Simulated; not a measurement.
# Li2Fe4F8, PBE +U: a self-consistent calculation at fixed positions

Program: an electronic-structure code (development build), plane waves with its own PAW datasets. The cell is a known structure type with other elements put in, at an estimated volume. It was generated, and needn't be a real material.

## Input

Lengths are in Å, energies in eV and positions fractional. Keys for the starting density, mixing and convergence are left out.

```yaml
crystal:
  lattice:
    - [0.0, 4.32814838, 4.32814838]
    - [4.32814838, 0.0, 4.32814838]
    - [4.32814838, 4.32814838, 0.0]
  atoms:
    - { symbol: Li, position: [0.125, 0.125, 0.125] }
    - { symbol: Li, position: [0.875, 0.875, 0.875] }
    - { symbol: Fe, position: [0.5, 0.5, 0.5], spin: 4.0 }
    - { symbol: Fe, position: [0.0, 0.5, 0.5], spin: 4.0 }
    - { symbol: Fe, position: [0.5, 0.5, 0.0], spin: 4.0 }
    - { symbol: Fe, position: [0.5, 0.0, 0.5], spin: 4.0 }
    - { symbol: F, position: [0.2632, 0.2632, 0.2632] }
    - { symbol: F, position: [0.2896, 0.7368, 0.7368] }
    - { symbol: F, position: [0.2632, 0.2632, 0.7104] }
    - { symbol: F, position: [0.7368, 0.2896, 0.7368] }
    - { symbol: F, position: [0.7104, 0.2632, 0.2632] }
    - { symbol: F, position: [0.7368, 0.7368, 0.7368] }
    - { symbol: F, position: [0.2632, 0.7104, 0.2632] }
    - { symbol: F, position: [0.7368, 0.7368, 0.2896] }
kpoints:
  mp_grid: { grid: [4, 4, 4], shift: [0.0, 0.0, 0.0] }
magnetization:
  spin_polarized: true
scf:
  occupations: { method: gaussian, width: 0.0178 }
hamiltonian:
  pseudopotentials: { kind: paw }
  xc: pbe
  hubbard:
    projectors: all-electron-ortho-atomic
    sites: [{ species: Fe, l: d, u_eff: 2.48 }]
basis:
  ecutwfc: 420
```

## Result

- Free energy: -24796.8130 eV per cell, -1771.2009 eV per atom (its zero depends on the PAW datasets)
- Energy extrapolated to zero smearing: -24796.8122 eV per cell
- Valence electrons: 126
- k-points at the start of the run: 36 (the crystal's symmetry wasn't imposed)
- Spin: collinear
- Total spin moment of the cell: about 14.3 μB

Electrons near each atom are the smooth valence density's integral over a sphere (radii in Å: Li 1.40, Fe 1.40, F 0.96). The spheres may overlap, only waves up to 11 Å⁻¹ are summed, and the values aren't ionic charges. The spin moments are the program's own, from other spheres that don't overlap.

| Atom | Electrons | Spin moment, μB |
|---|---|---|
| Li 1 | 2.86 | 0.01 |
| Li 2 | 2.86 | 0.01 |
| Fe 3 | 15.73 | 3.05 |
| Fe 4 | 15.73 | 3.05 |
| Fe 5 | 15.73 | 3.05 |
| Fe 6 | 15.73 | 3.05 |
| F 7 | 6.77 | 0.07 |
| F 8 | 6.77 | 0.07 |
| F 9 | 6.77 | 0.07 |
| F 10 | 6.77 | 0.07 |
| F 11 | 6.77 | 0.07 |
| F 12 | 6.77 | 0.07 |
| F 13 | 6.77 | 0.07 |
| F 14 | 6.77 | 0.07 |

Long-wave Fourier components of the smooth valence density, as its integral over the cell times exp(-iG·r), in electrons:

| h k l | d, Å | Re | Im |
|---|---|---|---|
| 0 0 1 | 4.998 | -30.9 | 0.00 |
| 0 1 0 | 4.998 | -30.9 | 0.00 |
| 1 0 0 | 4.998 | -30.9 | 0.00 |
| 1 1 1 | 4.998 | 30.9 | 0.00 |
| 0 1 -1 | 3.061 | 5.11 | 0.00 |
| 1 0 -1 | 3.061 | 4.86 | 0.00 |
| 1 1 2 | 3.061 | -4.86 | 0.00 |
| 1 2 1 | 3.061 | -4.86 | 0.00 |
| 1 -1 0 | 3.061 | 4.86 | 0.00 |
| 2 1 1 | 3.061 | -5.11 | 0.00 |
| 0 1 2 | 2.610 | -21.8 | 0.00 |
| 0 2 1 | 2.610 | -21.8 | 0.00 |
| 1 0 2 | 2.610 | -21.8 | 0.00 |
| 1 1 -1 | 2.610 | 21.8 | 0.00 |

This state isn't known to be the ground state.
